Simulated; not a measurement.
# SOCNH5, PBE: a self-consistent calculation at fixed positions

Program: an electronic-structure code (development build), plane waves with its own PAW datasets. The system is an isolated atom, molecule or cluster in a periodic box.

## Input

Lengths are in Å, energies in eV and positions fractional. Keys for the starting density, mixing and convergence are left out.

```yaml
crystal:
  lattice:
    - [10.071138, 0.0, 0.0]
    - [0.0, 10.874281, 0.0]
    - [0.0, 0.0, 11.399677]
  atoms:
    - { symbol: S, position: [0.610338226, 0.639117521, 0.49924896] }
    - { symbol: O, position: [0.585853419, 0.593848185, 0.638904084] }
    - { symbol: C, position: [0.482776727, 0.541253773, 0.43401694] }
    - { symbol: "N", position: [0.518195537, 0.408028254, 0.447223654] }
    - { symbol: H, position: [0.492967848, 0.595755197, 0.655750129] }
    - { symbol: H, position: [0.472980258, 0.559200981, 0.344249871] }
    - { symbol: H, position: [0.389661774, 0.556135756, 0.478020849] }
    - { symbol: H, position: [0.565941591, 0.387565154, 0.371969533] }
    - { symbol: H, position: [0.434473368, 0.360882479, 0.457077499] }
kpoints:
  mp_grid: { grid: [1, 1, 1], shift: [0.0, 0.0, 0.0] }
magnetization:
  spin_polarized: false
scf:
  occupations: { method: fermi_dirac, width: 0.0286 }
  lower_state_search: "off"
hamiltonian:
  pseudopotentials: { kind: paw }
  xc: pbe
basis:
  ecutwfc: 420
```

## Result

- Free energy: -2182.9032 eV per cell, -242.5448 eV per atom (its zero depends on the PAW datasets)
- Energy extrapolated to zero smearing: -2182.9032 eV per cell
- Valence electrons: 26
- k-points at the start of the run: 1
- Spin: not polarised

Electrons near each atom are the smooth valence density's integral over a sphere (radii in Å: S 1.32, O 0.95, C 1.06, N 1.02, H 0.66). The spheres may overlap, only waves up to 11 Å⁻¹ are summed, and the values aren't ionic charges.

| Atom | Electrons |
|---|---|
| S 1 | 5.82 |
| O 2 | 5.88 |
| C 3 | 4.60 |
| N 4 | 5.46 |
| H 5 | 1.08 |
| H 6 | 0.94 |
| H 7 | 0.90 |
| H 8 | 0.98 |
| H 9 | 1.01 |

Long-wave Fourier components of the smooth valence density, as its integral over the cell times exp(-iG·r), in electrons:

| h k l | d, Å | Re | Im |
|---|---|---|---|
| 0 0 1 | 11.400 | -21.2 | 0.39 |
| 0 1 0 | 10.874 | -20.1 | 5.77 |
| 1 0 0 | 10.071 | -22.2 | 6.17 |
| 0 1 1 | 7.869 | 12.7 | -4.36 |
| 0 1 -1 | 7.869 | 19.8 | -4.10 |
| 1 0 1 | 7.548 | 15.7 | -4.71 |
| 1 0 -1 | 7.548 | 20.5 | -4.89 |
| 1 1 0 | 7.389 | 13.8 | -8.21 |
| 1 -1 0 | 7.389 | 20.9 | -0.10 |
| 1 1 1 | 6.200 | -6.09 | 4.12 |
| 1 1 -1 | 6.200 | -16.2 | 7.67 |
| 1 -1 1 | 6.200 | -18.0 | 1.57 |
| 1 -1 -1 | 6.200 | -15.8 | -0.95 |
| 0 0 2 | 5.700 | 10.7 | 1.43 |

This state isn't known to be the ground state.
